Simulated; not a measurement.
# Sr2Se2Cu2F2, PBE +U with spin-orbit coupling: a self-consistent calculation at fixed positions

Program: an electronic-structure code (development build), plane waves with its own PAW datasets. The cell is a known structure type with other elements put in, at an estimated volume. It was generated, and needn't be a real material.

## Input

Lengths are in Å, energies in eV and positions fractional. Keys for the starting density, mixing and convergence are left out.

```yaml
crystal:
  lattice:
    - [4.036774, 0.0, 0.0]
    - [0.0, 4.036774, 0.0]
    - [0.0, 0.0, 8.835799]
  atoms:
    - { symbol: Sr, position: [0.25, 0.25, 0.1677] }
    - { symbol: Sr, position: [0.75, 0.75, 0.8323] }
    - { symbol: Se, position: [0.25, 0.25, 0.6648] }
    - { symbol: Se, position: [0.75, 0.75, 0.3352] }
    - { symbol: Cu, position: [0.25, 0.75, 0.0], spin: 1, spin_axis: [0.0, 0.0, 1.0] }
    - { symbol: Cu, position: [0.75, 0.25, 0.0], spin: 1, spin_axis: [0.0, 0.0, 1.0] }
    - { symbol: F, position: [0.25, 0.75, 0.5] }
    - { symbol: F, position: [0.75, 0.25, 0.5] }
kpoints:
  mp_grid: { grid: [5, 5, 2], shift: [0.0, 0.0, 0.0] }
magnetization:
  noncollinear: true
  spin_orbit: true
scf:
  occupations: { method: cold, width: 0.1339 }
hamiltonian:
  pseudopotentials: { kind: paw_fr }
  xc: pbe
  hubbard:
    projectors: all-electron-ortho-atomic
    sites: [{ species: Cu, l: d, u_eff: 4.65 }]
basis:
  ecutwfc: 420
```

## Result

- Free energy: -32888.4001 eV per cell, -4111.0500 eV per atom (its zero depends on the PAW datasets)
- Energy extrapolated to zero smearing: -32888.3987 eV per cell
- Valence electrons: 104
- k-points at the start of the run: 12
- Spin: spinor wavefunctions
- Total spin moment of the cell: about (0.0, 0.0, 1.7) μB

Electrons near each atom are the smooth valence density's integral over a sphere (radii in Å: Sr 1.40, Se 1.40, Cu 1.40, F 0.96). The spheres may overlap, only waves up to 11 Å⁻¹ are summed, and the values aren't ionic charges. The spin moments are the program's own, under a smooth weight round each atom that overlaps its neighbours', so an atom can show some of a neighbour's spin and they needn't add up to the total.

| Atom | Electrons | Spin moment (x, y, z), μB |
|---|---|---|
| Sr 1 | 8.41 | 0.00, 0.00, 0.03 |
| Sr 2 | 8.41 | 0.00, 0.00, 0.03 |
| Se 3 | 14.63 | 0.00, 0.00, 0.32 |
| Se 4 | 14.63 | 0.00, 0.00, 0.32 |
| Cu 5 | 18.66 | 0.00, 0.00, 0.04 |
| Cu 6 | 18.66 | 0.00, 0.00, 0.04 |
| F 7 | 6.57 | 0.00, 0.00, 0.21 |
| F 8 | 6.57 | 0.00, 0.00, 0.21 |

Eigenvalues of the Hubbard occupation matrices (spin and orbital together):

- Cu 5 3d: 0.98 0.99 0.99 0.99 0.99 0.99 0.99 0.99 0.99 0.99
- Cu 6 3d: 0.98 0.99 0.99 0.99 0.99 0.99 0.99 0.99 0.99 0.99

Long-wave Fourier components of the smooth valence density, as its integral over the cell times exp(-iG·r), in electrons:

| h k l | d, Å | Re | Im |
|---|---|---|---|
| 0 0 1 | 8.836 | 16.4 | 0.00 |
| 0 0 2 | 4.418 | 26.4 | 0.00 |
| 0 1 1 | 3.672 | 11.0 | 0.00 |
| 0 1 -1 | 3.672 | -11.0 | 0.00 |
| 1 0 1 | 3.672 | 11.0 | 0.00 |
| 1 0 -1 | 3.672 | -11.0 | 0.00 |
| 0 1 2 | 2.980 | -26.7 | 0.00 |
| 0 1 -2 | 2.980 | 26.7 | 0.00 |
| 1 0 2 | 2.980 | -26.7 | 0.00 |
| 1 0 -2 | 2.980 | 26.7 | 0.00 |
| 0 0 3 | 2.945 | 30.4 | 0.00 |
| 1 1 0 | 2.854 | 9.61 | 0.00 |
| 1 -1 0 | 2.854 | -9.61 | 0.00 |
| 1 1 1 | 2.716 | 23.6 | 0.00 |

This state isn't known to be the ground state.
